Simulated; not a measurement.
# O6NiBr2Mo, revPBE +U: a self-consistent calculation at fixed positions

Program: an electronic-structure code (development build), plane waves with its own PAW datasets. The cell is a known structure type with other elements put in, then strained and with its atoms displaced. It was generated, and needn't be a real material.

## Input

Lengths are in Å, energies in eV and positions fractional. Keys for the starting density, mixing and convergence are left out.

```yaml
crystal:
  lattice:
    - [0.06988, 3.981546, 3.929862]
    - [3.811233, 0.108029, 3.891713]
    - [3.862326, 3.99449, 0.056936]
  atoms:
    - { symbol: O, position: [0.740203, 0.275766, 0.244799] }
    - { symbol: O, position: [0.235928, 0.729313, 0.282056] }
    - { symbol: O, position: [0.238553, 0.750692, 0.775525] }
    - { symbol: O, position: [0.758236, 0.271067, 0.74327] }
    - { symbol: O, position: [0.264217, 0.250045, 0.741819] }
    - { symbol: O, position: [0.719583, 0.764778, 0.244261] }
    - { symbol: Ni, position: [0.472356, 0.526414, 0.504144], spin: 2.0 }
    - { symbol: Br, position: [0.297329, 0.252268, 0.221008] }
    - { symbol: Br, position: [0.729007, 0.788782, 0.714402] }
    - { symbol: Mo, position: [0.99185, 0.025161, 0.959278], spin: 2.0 }
kpoints:
  mp_grid: { grid: [4, 4, 4], shift: [0.5, 0.5, 0.5] }
magnetization:
  spin_polarized: true
scf:
  occupations: { method: fermi_dirac }
hamiltonian:
  pseudopotentials: { kind: paw }
  xc: revpbe
  hubbard:
    projectors: all-electron-ortho-atomic
    sites:
      - { species: Mo, l: d, u_eff: 3.99 }
      - { species: Ni, l: d, u_eff: 4.36 }
    double_counting: amf
basis:
  ecutwfc: 420
```

## Result

- Free energy: -19780.0798 eV per cell, -1978.0080 eV per atom (its zero depends on the PAW datasets)
- Energy extrapolated to zero smearing: -19779.9374 eV per cell
- Valence electrons: 82
- k-points at the start of the run: 32
- Spin: collinear
- Total spin moment of the cell: about 1.3 μB

Electrons near each atom are the smooth valence density's integral over a sphere (radii in Å: O 0.95, Ni 1.38, Br 1.40, Mo 1.40). The spheres may overlap, only waves up to 11 Å⁻¹ are summed, and the values aren't ionic charges. The spin moments are the program's own, from other spheres that don't overlap.

| Atom | Electrons | Spin moment, μB |
|---|---|---|
| O 1 | 5.54 | 0.01 |
| O 2 | 5.52 | 0.00 |
| O 3 | 5.78 | 0.00 |
| O 4 | 5.71 | 0.00 |
| O 5 | 5.62 | -0.02 |
| O 6 | 5.56 | -0.03 |
| Ni 7 | 18.60 | 1.20 |
| Br 8 | 5.79 | -0.02 |
| Br 9 | 5.76 | -0.02 |
| Mo 10 | 13.78 | 0.06 |

Long-wave Fourier components of the smooth valence density, as its integral over the cell times exp(-iG·r), in electrons:

| h k l | d, Å | Re | Im |
|---|---|---|---|
| 1 1 1 | 4.560 | -4.18 | 1.69 |
| 0 0 1 | 4.473 | -6.11 | 2.98 |
| 1 0 0 | 4.451 | -7.60 | -2.03 |
| 0 1 0 | 4.395 | -5.86 | 0.85 |
| 1 0 1 | 3.932 | 25.7 | 5.72 |
| 1 1 0 | 3.881 | 26.1 | 0.70 |
| 0 1 1 | 3.800 | 25.7 | -1.80 |
| 2 1 1 | 2.796 | 16.0 | 2.45 |
| 1 1 2 | 2.776 | 15.4 | 6.26 |
| 0 1 -1 | 2.729 | 15.0 | -6.08 |
| 1 2 1 | 2.721 | 15.3 | -2.17 |
| 1 0 -1 | 2.710 | 15.0 | -0.45 |
| 1 -1 0 | 2.691 | 14.5 | 5.23 |
| 2 1 2 | 2.399 | -8.69 | 0.61 |

This state isn't known to be the ground state.
